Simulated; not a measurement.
# Br4S4Sb4, PBEsol: a self-consistent calculation at fixed positions

Program: an electronic-structure code (development build), plane waves with its own PAW datasets. The cell is strained, with displaced atoms. It was generated, and needn't be a real material.

## Input

Lengths are in Å, energies in eV and positions fractional. Keys for the starting density, mixing and convergence are left out.

```yaml
crystal:
  lattice:
    - [7.953534, 0.090435, 0.234634]
    - [0.107266, 9.547618, 0.148133]
    - [0.11287, 0.060078, 3.833821]
  atoms:
    - { symbol: Br, position: [0.512578, 0.832866, 0.287469] }
    - { symbol: Br, position: [0.508432, 0.160279, 0.786123] }
    - { symbol: Br, position: [0.023669, 0.677813, 0.310075] }
    - { symbol: Br, position: [0.008906, 0.305614, 0.746008] }
    - { symbol: S, position: [0.837854, 0.045856, 0.216637] }
    - { symbol: S, position: [0.17196, 0.956645, 0.750163] }
    - { symbol: S, position: [0.298636, 0.447945, 0.253497] }
    - { symbol: S, position: [0.646726, 0.540965, 0.753726] }
    - { symbol: Sb, position: [0.105531, 0.102098, 0.267593] }
    - { symbol: Sb, position: [0.85687, 0.87143, 0.67626] }
    - { symbol: Sb, position: [0.636452, 0.382992, 0.154169] }
    - { symbol: Sb, position: [0.390522, 0.625041, 0.768805] }
kpoints:
  mp_grid: { grid: [3, 2, 5], shift: [0.5, 0.5, 0.5] }
magnetization:
  spin_polarized: false
scf:
  occupations: { method: fermi_dirac }
  lower_state_search: "off"
hamiltonian:
  pseudopotentials: { kind: paw }
  xc: pbesol
basis:
  ecutwfc: 420
```

## Result

- Free energy: -40119.2773 eV per cell, -3343.2731 eV per atom (its zero depends on the PAW datasets)
- Energy extrapolated to zero smearing: -40119.2756 eV per cell
- Valence electrons: 112
- k-points at the start of the run: 15
- Spin: not polarised

Electrons near each atom are the smooth valence density's integral over a sphere (radii in Å: Br 1.40, S 1.32, Sb 1.40). The spheres may overlap, only waves up to 11 Å⁻¹ are summed, and the values aren't ionic charges.

| Atom | Electrons |
|---|---|
| Br 1 | 6.05 |
| Br 2 | 6.00 |
| Br 3 | 6.06 |
| Br 4 | 6.08 |
| S 5 | 5.57 |
| S 6 | 5.43 |
| S 7 | 5.19 |
| S 8 | 5.84 |
| Sb 9 | 13.37 |
| Sb 10 | 13.01 |
| Sb 11 | 13.20 |
| Sb 12 | 13.21 |

Long-wave Fourier components of the smooth valence density, as its integral over the cell times exp(-iG·r), in electrons:

| h k l | d, Å | Re | Im |
|---|---|---|---|
| 0 1 0 | 9.543 | 2.29 | 1.62 |
| 1 0 0 | 7.942 | 0.21 | 2.36 |
| 1 1 0 | 6.169 | 25.9 | -1.88 |
| 1 -1 0 | 6.042 | 24.8 | 2.93 |
| 0 2 0 | 4.771 | 6.81 | -0.17 |
| 1 2 0 | 4.129 | -23.3 | -1.81 |
| 1 -2 0 | 4.052 | 22.7 | -1.23 |
| 2 0 0 | 3.971 | 9.53 | -4.08 |
| 0 0 1 | 3.828 | 0.46 | 1.09 |
| 2 1 0 | 3.694 | -21.7 | 0.49 |
| 2 -1 0 | 3.639 | 24.1 | 1.28 |
| 0 1 1 | 3.590 | -23.5 | -10.6 |
| 1 0 1 | 3.530 | -10.1 | -3.77 |
| 0 1 -1 | 3.516 | 8.22 | -5.79 |

This state isn't known to be the ground state.
